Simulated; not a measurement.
# GePd2Se4Cd, PBE: a self-consistent calculation at fixed positions

Program: an electronic-structure code (development build), plane waves with its own PAW datasets. The cell is a known structure type with other elements put in, then strained and with its atoms displaced. It was generated, and needn't be a real material.

## Input

Lengths are in Å, energies in eV and positions fractional. Keys for the starting density, mixing and convergence are left out.

```yaml
crystal:
  lattice:
    - [0.032562, 5.723209, -0.060828]
    - [5.752888, 0.032562, 0.013139]
    - [2.880092, 2.936369, -5.527141]
  atoms:
    - { symbol: Ge, position: [0.505719, 0.498291, 0.000328] }
    - { symbol: Pd, position: [0.241602, 0.7534, 0.509906] }
    - { symbol: Pd, position: [0.767621, 0.260061, 0.492428] }
    - { symbol: Se, position: [0.396303, 0.392685, 0.738016] }
    - { symbol: Se, position: [0.599016, 0.120088, 0.26924] }
    - { symbol: Se, position: [0.86304, 0.853161, 0.741933] }
    - { symbol: Se, position: [0.145039, 0.597445, 0.26996] }
    - { symbol: Cd, position: [0.998871, 0.005078, 0.992535] }
kpoints:
  mp_grid: { grid: [4, 4, 3], shift: [0.5, 0.5, 0.0] }
magnetization:
  spin_polarized: false
scf:
  occupations: { method: fermi_dirac }
  lower_state_search: "off"
hamiltonian:
  pseudopotentials: { kind: paw }
  xc: pbe
basis:
  ecutwfc: 420
```

## Result

- Free energy: -48372.6840 eV per cell, -6046.5855 eV per atom (its zero depends on the PAW datasets)
- Energy extrapolated to zero smearing: -48372.6016 eV per cell
- Valence electrons: 134
- k-points at the start of the run: 24
- Spin: not polarised

Electrons near each atom are the smooth valence density's integral over a sphere (radii in Å: Ge 1.40, Pd 1.40, Se 1.40, Cd 1.40). The spheres may overlap, only waves up to 11 Å⁻¹ are summed, and the values aren't ionic charges.

| Atom | Electrons |
|---|---|
| Ge 1 | 13.13 |
| Pd 2 | 17.56 |
| Pd 3 | 17.45 |
| Se 4 | 15.20 |
| Se 5 | 15.23 |
| Se 6 | 15.32 |
| Se 7 | 15.27 |
| Cd 8 | 18.81 |

Long-wave Fourier components of the smooth valence density, as its integral over the cell times exp(-iG·r), in electrons:

| h k l | d, Å | Re | Im |
|---|---|---|---|
| 0 0 1 | 5.502 | -6.86 | 1.16 |
| 1 0 1 | 5.122 | 0.06 | 2.67 |
| 0 1 0 | 5.108 | 0.83 | 0.20 |
| 0 1 1 | 5.088 | 0.80 | -0.75 |
| 1 0 0 | 5.033 | 2.93 | -0.28 |
| 1 1 1 | 4.080 | -0.67 | 1.03 |
| 1 -1 0 | 4.034 | -0.62 | 0.71 |
| 1 1 2 | 3.296 | 48.7 | -46.6 |
| 1 -1 1 | 3.282 | 53.2 | 45.7 |
| 1 1 0 | 3.259 | 46.3 | 42.5 |
| 1 -1 -1 | 3.225 | 46.9 | -44.8 |
| 1 0 2 | 3.118 | 7.47 | 2.43 |
| 0 1 -1 | 3.100 | 9.42 | -0.10 |
| 0 1 2 | 3.086 | 9.02 | 0.21 |

This state isn't known to be the ground state.
